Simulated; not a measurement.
# ZrRb2Cl6, r2SCAN: a self-consistent calculation at fixed positions

Program: an electronic-structure code (development build), plane waves with its own PAW datasets. The cell is disordered. It was generated, and needn't be a real material.

## Input

Lengths are in Å, energies in eV and positions fractional. Keys for the starting density, mixing and convergence are left out.

```yaml
crystal:
  lattice:
    - [6.164031, 0.301822, -0.988318]
    - [-0.52463, 7.046032, -0.101999]
    - [0.404339, -1.262919, 6.145576]
  atoms:
    - { symbol: Zr, position: [0.796572, 0.144983, 0.721501] }
    - { symbol: Rb, position: [0.889153, 0.646917, 0.100214] }
    - { symbol: Rb, position: [0.369958, 0.264421, 0.115163] }
    - { symbol: Cl, position: [0.394105, 0.79492, 0.105421] }
    - { symbol: Cl, position: [0.136503, 0.851144, 0.755934] }
    - { symbol: Cl, position: [0.296097, 0.084152, 0.549879] }
    - { symbol: Cl, position: [0.260459, 0.505684, 0.722059] }
    - { symbol: Cl, position: [0.432883, 0.690919, 0.471846] }
    - { symbol: Cl, position: [0.887543, 0.245689, 0.294275] }
kpoints:
  mp_grid: { grid: [3, 3, 3], shift: [0.0, 0.5, 0.0] }
magnetization:
  spin_polarized: false
scf:
  occupations: { method: fermi_dirac, width: 0.0276 }
  lower_state_search: "off"
hamiltonian:
  pseudopotentials: { kind: paw }
  xc: r2scan
basis:
  ecutwfc: 500
```

## Result

- Free energy: -17256.8653 eV per cell, -1917.4295 eV per atom (its zero depends on the PAW datasets)
- Energy extrapolated to zero smearing: -17256.8552 eV per cell
- Valence electrons: 72
- k-points at the start of the run: 14
- Spin: not polarised

Electrons near each atom are the smooth valence density's integral over a sphere (radii in Å: Zr 1.40, Rb 1.40, Cl 1.28). The spheres may overlap, only waves up to 11 Å⁻¹ are summed, and the values aren't ionic charges.

| Atom | Electrons |
|---|---|
| Zr 1 | 9.55 |
| Rb 2 | 7.45 |
| Rb 3 | 7.47 |
| Cl 4 | 6.15 |
| Cl 5 | 6.17 |
| Cl 6 | 6.17 |
| Cl 7 | 6.16 |
| Cl 8 | 6.10 |
| Cl 9 | 6.16 |

Long-wave Fourier components of the smooth valence density, as the integral over the cell of the density times exp(-iG·r), in electrons:

| h k l | d, Å | Re | Im |
|---|---|---|---|
| 0 1 0 | 6.887 | 3.37 | -1.69 |
| 1 0 0 | 6.212 | -0.48 | -10.2 |
| 0 0 1 | 6.098 | -0.01 | 3.55 |
| 0 1 -1 | 5.173 | -5.53 | -2.41 |
| 1 -1 0 | 4.723 | -7.16 | 4.21 |
| 1 0 -1 | 4.609 | -1.05 | -2.07 |
| 1 1 0 | 4.510 | 8.55 | -1.53 |
| 1 0 1 | 4.133 | 5.13 | 6.72 |
| 0 1 1 | 4.132 | -3.84 | 9.29 |
| 1 1 -1 | 4.092 | 2.41 | -5.28 |
| 1 -1 1 | 3.868 | -2.89 | -10.3 |
| 1 -1 -1 | 3.613 | 4.69 | -5.37 |
| 0 2 0 | 3.443 | -13.4 | -10.9 |
| 0 2 -1 | 3.333 | -7.68 | -6.01 |

This state isn't known to be the ground state.
